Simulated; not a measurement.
# K8F6Al, a composed functional: a self-consistent calculation at fixed positions

Program: an electronic-structure code (development build), plane waves with its own PAW datasets. The system is an isolated atom, molecule or cluster in a periodic box.

## Input

Lengths are in Å, energies in eV and positions fractional. Keys for the starting density, mixing and convergence are left out.

```yaml
crystal:
  lattice:
    - [13.241588, 0.0, 0.0]
    - [0.0, 13.241588, 0.0]
    - [0.0, 0.0, 13.241588]
  atoms:
    - { symbol: K, position: [0.355738372, 0.355738372, 0.355738372] }
    - { symbol: K, position: [0.644261628, 0.644261628, 0.355738372] }
    - { symbol: F, position: [0.5, 0.5, 0.366644551] }
    - { symbol: K, position: [0.644261628, 0.355738372, 0.644261628] }
    - { symbol: F, position: [0.5, 0.366644551, 0.5] }
    - { symbol: K, position: [0.644261628, 0.355738372, 0.355738372] }
    - { symbol: F, position: [0.633355449, 0.5, 0.5] }
    - { symbol: K, position: [0.355738372, 0.644261628, 0.644261628] }
    - { symbol: F, position: [0.366644551, 0.5, 0.5] }
    - { symbol: K, position: [0.355738372, 0.644261628, 0.355738372] }
    - { symbol: F, position: [0.5, 0.633355449, 0.5] }
    - { symbol: K, position: [0.355738372, 0.355738372, 0.644261628] }
    - { symbol: F, position: [0.5, 0.5, 0.633355449] }
    - { symbol: K, position: [0.644261628, 0.644261628, 0.644261628] }
    - { symbol: Al, position: [0.5, 0.5, 0.5] }
kpoints:
  mp_grid: { grid: [1, 1, 1], shift: [0.0, 0.0, 0.0] }
magnetization:
  spin_polarized: false
scf:
  occupations: { method: fermi_dirac, width: 0.0217 }
  lower_state_search: "off"
hamiltonian:
  pseudopotentials: { kind: paw }
  xc: { exchange: { b88: 0.6, slater: 0.4 }, correlation: vwn5 }
basis:
  ecutwfc: 420
```

## Result

- Free energy: -17693.5959 eV per cell, -1179.5731 eV per atom (its zero depends on the PAW datasets)
- Energy extrapolated to zero smearing: -17693.5508 eV per cell
- Valence electrons: 117
- k-points at the start of the run: 1
- Spin: not polarised

Electrons near each atom are the smooth valence density's integral over a sphere (radii in Å: K 1.40, F 0.96, Al 1.40). The spheres may overlap, only waves up to 11 Å⁻¹ are summed, and the values aren't ionic charges.

| Atom | Electrons |
|---|---|
| K 1 | 7.82 |
| K 2 | 7.82 |
| F 3 | 6.79 |
| K 4 | 7.82 |
| F 5 | 6.79 |
| K 6 | 7.82 |
| F 7 | 6.79 |
| K 8 | 7.82 |
| F 9 | 6.79 |
| K 10 | 7.82 |
| F 11 | 6.79 |
| K 12 | 7.82 |
| F 13 | 6.79 |
| K 14 | 7.82 |
| Al 15 | 5.61 |

Long-wave Fourier components of the smooth valence density, as its integral over the cell times exp(-iG·r), in electrons:

| h k l | d, Å | Re | Im |
|---|---|---|---|
| 0 0 1 | 13.242 | -82.2 | 0.00 |
| 0 1 0 | 13.242 | -82.2 | 0.00 |
| 1 0 0 | 13.242 | -82.2 | 0.00 |
| 0 1 1 | 9.363 | 59.7 | 0.00 |
| 0 1 -1 | 9.363 | 59.7 | 0.00 |
| 1 0 1 | 9.363 | 59.7 | 0.00 |
| 1 0 -1 | 9.363 | 59.7 | 0.00 |
| 1 1 0 | 9.363 | 59.7 | 0.00 |
| 1 -1 0 | 9.363 | 59.7 | 0.00 |
| 1 1 1 | 7.645 | -44.4 | 0.00 |
| 1 1 -1 | 7.645 | -44.4 | 0.00 |
| 1 -1 1 | 7.645 | -44.4 | 0.00 |
| 1 -1 -1 | 7.645 | -44.4 | 0.00 |
| 0 0 2 | 6.621 | 13.3 | 0.00 |

This state isn't known to be the ground state.
